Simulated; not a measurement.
# Ru2SnNb, PBE: a self-consistent calculation at fixed positions

Program: an electronic-structure code (development build), plane waves with its own PAW datasets. The cell is a known structure type with other elements put in, then strained and with its atoms displaced. It was generated, and needn't be a real material.

## Input

Lengths are in Å, energies in eV and positions fractional. Keys for the starting density, mixing and convergence are left out.

```yaml
crystal:
  lattice:
    - [0.007148, 3.317085, 3.314767]
    - [3.313625, -0.003179, 3.325093]
    - [3.312719, 3.326506, -0.002273]
  atoms:
    - { symbol: Ru, position: [0.283837, 0.244211, 0.270452] }
    - { symbol: Ru, position: [0.712424, 0.809119, 0.716542] }
    - { symbol: Sn, position: [0.957723, 0.076117, 0.988123] }
    - { symbol: Nb, position: [0.500843, 0.603835, 0.450805] }
kpoints:
  mp_grid: { grid: [5, 5, 5], shift: [0.5, 0.5, 0.5] }
magnetization:
  spin_polarized: false
scf:
  occupations: { method: fermi_dirac }
  lower_state_search: "off"
hamiltonian:
  pseudopotentials: { kind: paw }
  xc: pbe
basis:
  ecutwfc: 420
```

## Result

- Free energy: -22333.8869 eV per cell, -5583.4717 eV per atom (its zero depends on the PAW datasets)
- Energy extrapolated to zero smearing: -22333.8328 eV per cell
- Valence electrons: 59
- k-points at the start of the run: 63
- Spin: not polarised

Electrons near each atom are the smooth valence density's integral over a sphere (radii in Å: Ru 1.40, Sn 1.40, Nb 1.40). The spheres may overlap, only waves up to 11 Å⁻¹ are summed, and the values aren't ionic charges.

| Atom | Electrons |
|---|---|
| Ru 1 | 15.19 |
| Ru 2 | 15.10 |
| Sn 3 | 12.39 |
| Nb 4 | 11.29 |

Long-wave Fourier components of the smooth valence density, as its integral over the cell times exp(-iG·r), in electrons:

| h k l | d, Å | Re | Im |
|---|---|---|---|
| 0 1 0 | 3.837 | 6.64 | -0.11 |
| 0 0 1 | 3.835 | -2.28 | -2.03 |
| 1 1 1 | 3.832 | 6.11 | 1.06 |
| 1 0 0 | 3.821 | -4.27 | 2.55 |
| 1 0 1 | 3.323 | -3.96 | 4.24 |
| 1 1 0 | 3.321 | -6.32 | -3.23 |
| 0 1 1 | 3.310 | -5.76 | -3.38 |
| 0 1 -1 | 2.354 | 21.6 | -10.1 |
| 1 1 2 | 2.347 | 24.9 | -1.61 |
| 1 2 1 | 2.347 | 21.8 | -11.8 |
| 2 1 1 | 2.345 | 24.2 | -2.26 |
| 1 -1 0 | 2.343 | 21.6 | 9.54 |
| 1 0 -1 | 2.341 | 25.4 | -0.74 |
| 1 0 2 | 2.006 | 7.98 | 0.57 |

This state isn't known to be the ground state.
